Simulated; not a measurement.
# Bi4Nd2Au2, a composed functional +U: a self-consistent calculation at fixed positions

Program: an electronic-structure code (development build), plane waves with its own PAW datasets. The cell matches entry 1561800 of the Crystallography Open Database, at 0.986 times its volume per atom.

## Input

Lengths are in Å, energies in eV and positions fractional. Keys for the starting density, mixing and convergence are left out.

```yaml
crystal:
  lattice:
    - [4.579806, 0.0, 0.0]
    - [0.0, 4.579806, 0.0]
    - [0.0, 0.0, 9.811453]
  atoms:
    - { symbol: Bi, position: [0.25, 0.25, 0.8174] }
    - { symbol: Bi, position: [0.75, 0.75, 0.1826] }
    - { symbol: Nd, position: [0.75, 0.75, 0.7617] }
    - { symbol: Nd, position: [0.25, 0.25, 0.2383] }
    - { symbol: Bi, position: [0.75, 0.25, 0.5] }
    - { symbol: Bi, position: [0.25, 0.75, 0.5] }
    - { symbol: Au, position: [0.75, 0.25, 0.0] }
    - { symbol: Au, position: [0.25, 0.75, 0.0] }
kpoints:
  mp_grid: { grid: [4, 4, 2], shift: [0.5, 0.5, 0.0] }
magnetization:
  spin_polarized: false
scf:
  occupations: { method: fermi_dirac }
hamiltonian:
  pseudopotentials: { kind: paw }
  xc: { exchange: r2scan, correlation: pbe }
  hubbard:
    projectors: all-electron-ortho-atomic
    sites: [{ species: Nd, l: f, u_eff: 2.46 }]
basis:
  ecutwfc: 500
```

## Result

- Free energy: -90646.3218 eV per cell, -11330.7902 eV per atom (its zero depends on the PAW datasets)
- Energy extrapolated to zero smearing: -90646.2091 eV per cell
- Valence electrons: 126
- k-points at the start of the run: 16 (the crystal's symmetry wasn't imposed)
- Spin: not polarised

Electrons near each atom are the smooth valence density's integral over a sphere (radii in Å: Bi 1.40, Nd 1.40, Au 1.40). The spheres may overlap, only waves up to 11 Å⁻¹ are summed, and the values aren't ionic charges.

| Atom | Electrons |
|---|---|
| Bi 1 | 12.97 |
| Bi 2 | 12.97 |
| Nd 3 | 11.55 |
| Nd 4 | 11.55 |
| Bi 5 | 12.89 |
| Bi 6 | 12.89 |
| Au 7 | 17.93 |
| Au 8 | 17.93 |

Eigenvalues of the Hubbard occupation matrices (for one spin):

- Nd 3 4f: 0.01 0.01 0.01 0.01 0.02 0.77 0.95
- Nd 4 4f: 0.01 0.01 0.01 0.01 0.02 0.77 0.95

Long-wave Fourier components of the smooth valence density, as its integral over the cell times exp(-iG·r), in electrons:

| h k l | d, Å | Re | Im |
|---|---|---|---|
| 0 0 1 | 9.812 | 21.6 | 0.00 |
| 0 0 2 | 4.906 | 19.1 | 0.00 |
| 0 1 1 | 4.150 | 1.03 | 0.00 |
| 0 1 -1 | 4.150 | -1.03 | 0.00 |
| 1 0 1 | 4.150 | 1.03 | 0.00 |
| 1 0 -1 | 4.150 | -1.03 | 0.00 |
| 0 1 2 | 3.348 | 11.0 | 0.00 |
| 0 1 -2 | 3.348 | -11.0 | 0.00 |
| 1 0 2 | 3.348 | 11.0 | 0.00 |
| 1 0 -2 | 3.348 | -11.0 | 0.00 |
| 0 0 3 | 3.271 | -11.7 | 0.00 |
| 1 1 0 | 3.238 | 10.9 | 0.00 |
| 1 -1 0 | 3.238 | -10.8 | 0.00 |
| 1 1 1 | 3.075 | 0.12 | 0.00 |

This state isn't known to be the ground state.
